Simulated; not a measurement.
# Mo2, a composed functional: a self-consistent calculation at fixed positions

Program: an electronic-structure code (development build), plane waves with its own PAW datasets. The cell is a known structure type with other elements put in, at an estimated volume. It was generated, and needn't be a real material.

## Input

Lengths are in Å, energies in eV and positions fractional. Keys for the starting density, mixing and convergence are left out.

```yaml
crystal:
  lattice:
    - [1.44969827, 2.51094995, 0.0]
    - [-1.44969827, 2.51094995, 0.0]
    - [0.0, 0.0, 4.54646384]
  atoms:
    - { symbol: Mo, position: [0.33333, 0.33334, 0.75] }
    - { symbol: Mo, position: [0.66666, 0.66667, 0.25] }
kpoints:
  mp_grid: { grid: [7, 7, 4], shift: [0.0, 0.0, 0.5] }
magnetization:
  spin_polarized: false
scf:
  occupations: { method: gaussian, width: 0.0143 }
  lower_state_search: "off"
hamiltonian:
  pseudopotentials: { kind: paw }
  xc:
    exchange: { pbe: { weight: 1.0, kappa: 1.106, mu: 0.2103 } }
    correlation: lda
basis:
  ecutwfc: 420
```

## Result

- Free energy: -9998.8492 eV per cell, -4999.4246 eV per atom (its zero depends on the PAW datasets)
- Energy extrapolated to zero smearing: -9998.8483 eV per cell
- Valence electrons: 28
- k-points at the start of the run: 16
- Spin: not polarised

Electrons near each atom are the smooth valence density's integral over a sphere (radii in Å: Mo 1.40). The spheres may overlap, only waves up to 11 Å⁻¹ are summed, and the values aren't ionic charges.

| Atom | Electrons |
|---|---|
| Mo 1 | 12.79 |
| Mo 2 | 12.79 |

Long-wave Fourier components of the smooth valence density, as its integral over the cell times exp(-iG·r), in electrons:

| h k l | d, Å | Re | Im |
|---|---|---|---|
| 0 1 0 | 2.511 | -6.29 | 0.00 |
| 1 0 0 | 2.511 | -6.29 | 0.00 |
| 1 1 0 | 2.511 | -6.29 | 0.00 |
| 0 0 2 | 2.273 | -10.8 | 0.00 |
| 0 1 1 | 2.198 | 8.87 | 0.00 |
| 0 1 -1 | 2.198 | -8.87 | 0.00 |
| 1 0 1 | 2.198 | 8.87 | 0.00 |
| 1 0 -1 | 2.198 | -8.87 | 0.00 |
| 1 1 1 | 2.198 | -8.87 | 0.00 |
| 1 1 -1 | 2.198 | 8.87 | 0.00 |
| 0 1 2 | 1.685 | 3.07 | 0.00 |
| 0 1 -2 | 1.685 | 3.07 | 0.00 |
| 1 0 2 | 1.685 | 3.07 | 0.00 |
| 1 0 -2 | 1.685 | 3.07 | 0.00 |

This state isn't known to be the ground state.
